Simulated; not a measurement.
# S2Si2La2, PBE: a self-consistent calculation at fixed positions

Program: an electronic-structure code (development build), plane waves with its own PAW datasets. The cell is a known structure type with other elements put in, then strained and with its atoms displaced. It was generated, and needn't be a real material.

## Input

Lengths are in Å, energies in eV and positions fractional. Keys for the starting density, mixing and convergence are left out.

```yaml
crystal:
  lattice:
    - [3.876611, 0.118642, -0.101056]
    - [0.118642, 4.083927, 0.015691]
    - [-0.222258, 0.034511, 9.087247]
  atoms:
    - { symbol: S, position: [0.061882, 0.959352, 0.010451] }
    - { symbol: S, position: [0.471047, 0.538482, 0.036924] }
    - { symbol: Si, position: [0.005935, 0.460227, 0.640272] }
    - { symbol: Si, position: [0.540695, 0.986885, 0.379215] }
    - { symbol: La, position: [0.950835, 0.516751, 0.299002] }
    - { symbol: La, position: [0.510627, 0.016129, 0.712539] }
kpoints:
  mp_grid: { grid: [5, 5, 2], shift: [0.0, 0.0, 0.0] }
magnetization:
  spin_polarized: false
scf:
  occupations: { method: fermi_dirac }
  lower_state_search: "off"
hamiltonian:
  pseudopotentials: { kind: paw }
  xc: pbe
basis:
  ecutwfc: 420
```

## Result

- Free energy: -15576.7484 eV per cell, -2596.1247 eV per atom (its zero depends on the PAW datasets)
- Energy extrapolated to zero smearing: -15576.6754 eV per cell
- Valence electrons: 42
- k-points at the start of the run: 26
- Spin: not polarised

Electrons near each atom are the smooth valence density's integral over a sphere (radii in Å: S 1.32, Si 1.40, La 1.40). The spheres may overlap, only waves up to 11 Å⁻¹ are summed, and the values aren't ionic charges.

| Atom | Electrons |
|---|---|
| S 1 | 5.14 |
| S 2 | 5.17 |
| Si 3 | 3.26 |
| Si 4 | 3.27 |
| La 5 | 8.38 |
| La 6 | 8.34 |

Long-wave Fourier components of the smooth valence density, as its integral over the cell times exp(-iG·r), in electrons:

| h k l | d, Å | Re | Im |
|---|---|---|---|
| 0 0 1 | 9.078 | 0.81 | -1.15 |
| 0 0 2 | 4.539 | -3.99 | -1.56 |
| 0 1 0 | 4.078 | 0.01 | 1.56 |
| 1 0 0 | 3.868 | -0.38 | 0.53 |
| 0 1 1 | 3.734 | 2.09 | 10.4 |
| 0 1 -1 | 3.706 | -1.56 | -6.65 |
| 1 0 -1 | 3.626 | -1.64 | 4.18 |
| 1 0 1 | 3.495 | 1.03 | -9.24 |
| 0 1 2 | 3.049 | -0.31 | 0.04 |
| 0 0 3 | 3.026 | 12.2 | -3.11 |
| 1 0 -2 | 3.021 | 1.56 | -5.48 |
| 0 1 -2 | 3.019 | 0.68 | 2.56 |
| 1 1 0 | 2.894 | -4.46 | -0.64 |
| 1 0 2 | 2.873 | -0.91 | 0.28 |

This state isn't known to be the ground state.
